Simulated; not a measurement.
# Pt4Si4Gd2, a composed functional: a self-consistent calculation at fixed positions

Program: an electronic-structure code (development build), plane waves with its own PAW datasets. The cell is strained, with displaced atoms. It was generated, and needn't be a real material.

## Input

Lengths are in Å, energies in eV and positions fractional. Keys for the starting density, mixing and convergence are left out.

```yaml
crystal:
  lattice:
    - [4.141559, 0.005876, -0.004275]
    - [0.005876, 4.121372, -0.017995]
    - [-0.010028, -0.042214, 9.655949]
  atoms:
    - { symbol: Pt, position: [0.96544, 0.998286, 0.002369] }
    - { symbol: Pt, position: [0.49632, 0.534719, 0.999237] }
    - { symbol: Si, position: [0.98859, 0.991639, 0.513271] }
    - { symbol: Si, position: [0.552049, 0.521114, 0.498706] }
    - { symbol: Pt, position: [0.969045, 0.518764, 0.388207] }
    - { symbol: Pt, position: [0.463561, 0.963041, 0.622838] }
    - { symbol: Si, position: [0.000199, 0.50175, 0.124971] }
    - { symbol: Si, position: [0.493084, 0.996877, 0.863772] }
    - { symbol: Gd, position: [0.992484, 0.492741, 0.747589] }
    - { symbol: Gd, position: [0.510701, 0.989587, 0.254927] }
kpoints:
  mp_grid: { grid: [4, 5, 2], shift: [0.5, 0.0, 0.5] }
magnetization:
  spin_polarized: false
scf:
  occupations: { method: fermi_dirac }
  lower_state_search: standard
hamiltonian:
  pseudopotentials: { kind: paw }
  xc: { exchange: r2scan, correlation: pbesol }
basis:
  ecutwfc: 500
```

## Result

- Free energy: -71474.2978 eV per cell, -7147.4298 eV per atom (its zero depends on the PAW datasets)
- Energy extrapolated to zero smearing: -71474.1614 eV per cell
- Valence electrons: 124
- k-points at the start of the run: 20
- Spin: not polarised

Electrons near each atom are the smooth valence density's integral over a sphere (radii in Å: Pt 1.40, Si 1.40, Gd 1.40). The spheres may overlap, only waves up to 11 Å⁻¹ are summed, and the values aren't ionic charges.

| Atom | Electrons |
|---|---|
| Pt 1 | 17.39 |
| Pt 2 | 17.40 |
| Si 3 | 4.19 |
| Si 4 | 4.63 |
| Pt 5 | 17.67 |
| Pt 6 | 17.69 |
| Si 7 | 4.01 |
| Si 8 | 4.06 |
| Gd 9 | 15.93 |
| Gd 10 | 15.89 |

Long-wave Fourier components of the smooth valence density, as its integral over the cell times exp(-iG·r), in electrons:

| h k l | d, Å | Re | Im |
|---|---|---|---|
| 0 0 1 | 9.656 | 5.86 | 1.16 |
| 0 0 2 | 4.828 | 8.29 | -0.45 |
| 1 0 0 | 4.141 | -0.08 | 4.43 |
| 0 1 0 | 4.121 | 0.04 | 8.62 |
| 1 0 -1 | 3.809 | -4.88 | -3.21 |
| 1 0 1 | 3.803 | 3.32 | 6.98 |
| 0 1 -1 | 3.802 | 0.55 | 4.48 |
| 0 1 1 | 3.779 | 1.07 | -5.86 |
| 0 0 3 | 3.219 | 33.8 | -1.80 |
| 0 1 -2 | 3.148 | -2.70 | 22.3 |
| 1 0 -2 | 3.147 | 6.19 | -16.2 |
| 1 0 2 | 3.140 | -3.23 | 19.6 |
| 0 1 2 | 3.121 | -0.23 | -16.4 |
| 1 1 0 | 2.925 | -19.9 | -6.62 |

This state isn't known to be the ground state.
